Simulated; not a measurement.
# Co2B6V2, a composed functional: a self-consistent calculation at fixed positions

Program: an electronic-structure code (development build), plane waves with its own PAW datasets. The cell is strained, with displaced atoms. It was generated, and needn't be a real material.

## Input

Lengths are in Å, energies in eV and positions fractional. Keys for the starting density, mixing and convergence are left out.

```yaml
crystal:
  lattice:
    - [3.032391, -0.052666, 0.116892]
    - [1.668217, -9.199192, -0.081907]
    - [-0.114585, -0.047664, -2.87904]
  atoms:
    - { symbol: Co, position: [0.195115, 0.592174, 0.771085] }
    - { symbol: Co, position: [0.757599, 0.409022, 0.252754] }
    - { symbol: B, position: [0.6982, 0.700402, 0.776418] }
    - { symbol: B, position: [0.380975, 0.313982, 0.240479] }
    - { symbol: V, position: [0.894728, 0.158117, 0.72438] }
    - { symbol: V, position: [0.112301, 0.842639, 0.300836] }
    - { symbol: B, position: [0.338114, 0.355863, 0.732428] }
    - { symbol: B, position: [0.670534, 0.650076, 0.232428] }
    - { symbol: B, position: [0.525494, 0.957346, 0.770603] }
    - { symbol: B, position: [0.48504, 0.048224, 0.297693] }
kpoints:
  mp_grid: { grid: [6, 2, 6], shift: [0.5, 0.5, 0.5] }
magnetization:
  spin_polarized: false
scf:
  occupations: { method: fermi_dirac }
  lower_state_search: "off"
hamiltonian:
  pseudopotentials: { kind: paw }
  xc: { exchange: r2scan, correlation: pbesol }
basis:
  ecutwfc: 500
```

## Result

- Free energy: -17054.6810 eV per cell, -1705.4681 eV per atom (its zero depends on the PAW datasets)
- Energy extrapolated to zero smearing: -17054.6159 eV per cell
- Valence electrons: 78
- k-points at the start of the run: 36
- Spin: not polarised

Electrons near each atom are the smooth valence density's integral over a sphere (radii in Å: Co 1.39, B 1.15, V 1.40). The spheres may overlap, only waves up to 11 Å⁻¹ are summed, and the values aren't ionic charges.

| Atom | Electrons |
|---|---|
| Co 1 | 18.00 |
| Co 2 | 18.18 |
| B 3 | 4.40 |
| B 4 | 4.72 |
| V 5 | 12.60 |
| V 6 | 12.58 |
| B 7 | 3.98 |
| B 8 | 3.90 |
| B 9 | 3.41 |
| B 10 | 3.44 |

Long-wave Fourier components of the smooth valence density, as its integral over the cell times exp(-iG·r), in electrons:

| h k l | d, Å | Re | Im |
|---|---|---|---|
| 0 1 0 | 9.165 | -14.0 | 0.12 |
| 0 2 0 | 4.582 | 2.82 | 0.16 |
| 0 3 0 | 3.055 | -5.22 | -0.58 |
| 1 1 0 | 3.001 | 19.6 | 1.72 |
| 1 0 0 | 2.967 | 11.9 | 0.99 |
| 0 0 1 | 2.871 | -2.35 | 0.21 |
| 0 1 1 | 2.767 | -5.12 | 0.96 |
| 1 2 0 | 2.750 | -12.7 | -3.80 |
| 0 1 -1 | 2.714 | -1.91 | 0.15 |
| 1 -1 0 | 2.672 | -15.4 | -3.04 |
| 0 2 1 | 2.471 | 33.0 | -2.95 |
| 0 2 -1 | 2.397 | -29.3 | -2.24 |
| 1 3 0 | 2.375 | 9.73 | 3.66 |
| 1 -2 0 | 2.293 | 6.09 | 3.58 |

This state isn't known to be the ground state.
